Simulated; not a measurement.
# Lu2Zn2, r2SCAN: a self-consistent calculation at fixed positions

Program: an electronic-structure code (development build), plane waves with its own PAW datasets. The cell is strained, with displaced atoms. It was generated, and needn't be a real material.

## Input

Lengths are in Å, energies in eV and positions fractional. Keys for the starting density, mixing and convergence are left out.

```yaml
crystal:
  lattice:
    - [6.844482, 0.022172, 0.021012]
    - [0.011086, 3.434632, 0.004665]
    - [0.010506, 0.004665, 3.415821]
  atoms:
    - { symbol: Lu, position: [0.980781, 0.047607, 0.026211] }
    - { symbol: Lu, position: [0.503257, 0.935964, 0.939588] }
    - { symbol: Zn, position: [0.220197, 0.515109, 0.481319] }
    - { symbol: Zn, position: [0.758891, 0.539599, 0.57188] }
kpoints:
  mp_grid: { grid: [3, 5, 5], shift: [0.0, 0.5, 0.5] }
magnetization:
  spin_polarized: false
scf:
  occupations: { method: fermi_dirac }
  lower_state_search: "off"
hamiltonian:
  pseudopotentials: { kind: paw }
  xc: r2scan
basis:
  ecutwfc: 500
```

## Result

- Free energy: -36139.6776 eV per cell, -9034.9194 eV per atom (its zero depends on the PAW datasets)
- Energy extrapolated to zero smearing: -36139.6362 eV per cell
- Valence electrons: 74
- k-points at the start of the run: 38
- Spin: not polarised

Electrons near each atom are the smooth valence density's integral over a sphere (radii in Å: Lu 1.40, Zn 1.40). The spheres may overlap, only waves up to 11 Å⁻¹ are summed, and the values aren't ionic charges.

| Atom | Electrons |
|---|---|
| Lu 1 | 22.92 |
| Lu 2 | 22.90 |
| Zn 3 | 11.37 |
| Zn 4 | 11.55 |

Long-wave Fourier components of the smooth valence density, as its integral over the cell times exp(-iG·r), in electrons:

| h k l | d, Å | Re | Im |
|---|---|---|---|
| 1 0 0 | 6.844 | 2.54 | 3.39 |
| 0 1 0 | 3.435 | 16.7 | 4.92 |
| 2 0 0 | 3.422 | 18.8 | 1.32 |
| 0 0 1 | 3.416 | 18.0 | 6.73 |
| 1 1 0 | 3.078 | -2.38 | -9.23 |
| 1 0 1 | 3.064 | -5.66 | -6.17 |
| 1 -1 0 | 3.062 | -0.68 | 14.0 |
| 1 0 -1 | 3.049 | 3.43 | 12.3 |
| 2 1 0 | 2.432 | 42.8 | 3.85 |
| 0 1 1 | 2.425 | 36.8 | -0.74 |
| 2 0 1 | 2.425 | 41.5 | 5.62 |
| 0 1 -1 | 2.419 | 43.9 | -1.71 |
| 2 -1 0 | 2.416 | 39.9 | 5.64 |
| 2 0 -1 | 2.410 | 41.1 | 4.16 |

This state isn't known to be the ground state.
